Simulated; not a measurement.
# Se8Yb4Tl2, PBE: a self-consistent calculation at fixed positions

Program: an electronic-structure code (development build), plane waves with its own PAW datasets. The cell is a known structure type with other elements put in, then strained and with its atoms displaced. It was generated, and needn't be a real material.

## Input

Lengths are in Å, energies in eV and positions fractional. Keys for the starting density, mixing and convergence are left out.

```yaml
crystal:
  lattice:
    - [0.007464, 5.826344, 5.827576]
    - [5.621028, -0.005947, 5.840987]
    - [5.482294, 5.70102, 0.132788]
  atoms:
    - { symbol: Se, position: [0.403075, 0.37499, 0.356707] }
    - { symbol: Se, position: [0.391225, 0.884891, 0.879282] }
    - { symbol: Se, position: [0.419537, 0.360967, 0.853552] }
    - { symbol: Se, position: [0.876825, 0.315887, 0.941171] }
    - { symbol: Se, position: [0.908851, 0.328826, 0.38433] }
    - { symbol: Se, position: [0.900448, 0.860979, 0.877002] }
    - { symbol: Se, position: [0.371755, 0.907225, 0.328669] }
    - { symbol: Se, position: [0.825247, 0.864005, 0.409931] }
    - { symbol: Yb, position: [0.602099, 0.640034, 0.6257] }
    - { symbol: Yb, position: [0.156987, 0.660263, 0.613147] }
    - { symbol: Yb, position: [0.610433, 0.620854, 0.137762] }
    - { symbol: Yb, position: [0.65095, 0.10915, 0.634806] }
    - { symbol: Tl, position: [0.98452, 0.973244, 0.038215] }
    - { symbol: Tl, position: [0.293012, 0.225497, 0.211259] }
kpoints:
  mp_grid: { grid: [3, 3, 3], shift: [0.5, 0.5, 0.0] }
magnetization:
  spin_polarized: false
scf:
  occupations: { method: fermi_dirac }
  lower_state_search: "off"
hamiltonian:
  pseudopotentials: { kind: paw }
  xc: pbe
basis:
  ecutwfc: 420
```

## Result

- Free energy: -121830.3516 eV per cell, -8702.1680 eV per atom (its zero depends on the PAW datasets)
- Energy extrapolated to zero smearing: -121830.0348 eV per cell
- Valence electrons: 250
- k-points at the start of the run: 14
- Spin: not polarised

Electrons near each atom are the smooth valence density's integral over a sphere (radii in Å: Se 1.40, Yb 1.40, Tl 1.40). The spheres may overlap, only waves up to 11 Å⁻¹ are summed, and the values aren't ionic charges.

| Atom | Electrons |
|---|---|
| Se 1 | 15.10 |
| Se 2 | 15.14 |
| Se 3 | 15.41 |
| Se 4 | 15.23 |
| Se 5 | 15.10 |
| Se 6 | 15.31 |
| Se 7 | 15.64 |
| Se 8 | 15.33 |
| Yb 9 | 22.09 |
| Yb 10 | 22.06 |
| Yb 11 | 22.11 |
| Yb 12 | 22.14 |
| Tl 13 | 11.69 |
| Tl 14 | 11.85 |

Long-wave Fourier components of the smooth valence density, as its integral over the cell times exp(-iG·r), in electrons:

| h k l | d, Å | Re | Im |
|---|---|---|---|
| 0 1 0 | 6.635 | -2.14 | 19.2 |
| 1 1 1 | 6.620 | -28.7 | -12.3 |
| 1 0 0 | 6.609 | -31.6 | 21.3 |
| 0 0 1 | 6.419 | -14.3 | 11.2 |
| 1 1 0 | 5.766 | 15.4 | 2.05 |
| 1 0 1 | 5.764 | -0.96 | -2.04 |
| 0 1 1 | 5.545 | -7.04 | -4.29 |
| 2 1 1 | 4.120 | 18.9 | 18.2 |
| 1 2 1 | 4.050 | 13.3 | -1.51 |
| 1 -1 0 | 4.044 | 17.7 | 7.85 |
| 0 1 -1 | 4.034 | 20.9 | -12.0 |
| 1 1 2 | 3.950 | 12.8 | -11.0 |
| 1 0 -1 | 3.945 | 17.1 | -0.96 |
| 2 2 1 | 3.502 | 10.6 | -32.9 |

This state isn't known to be the ground state.
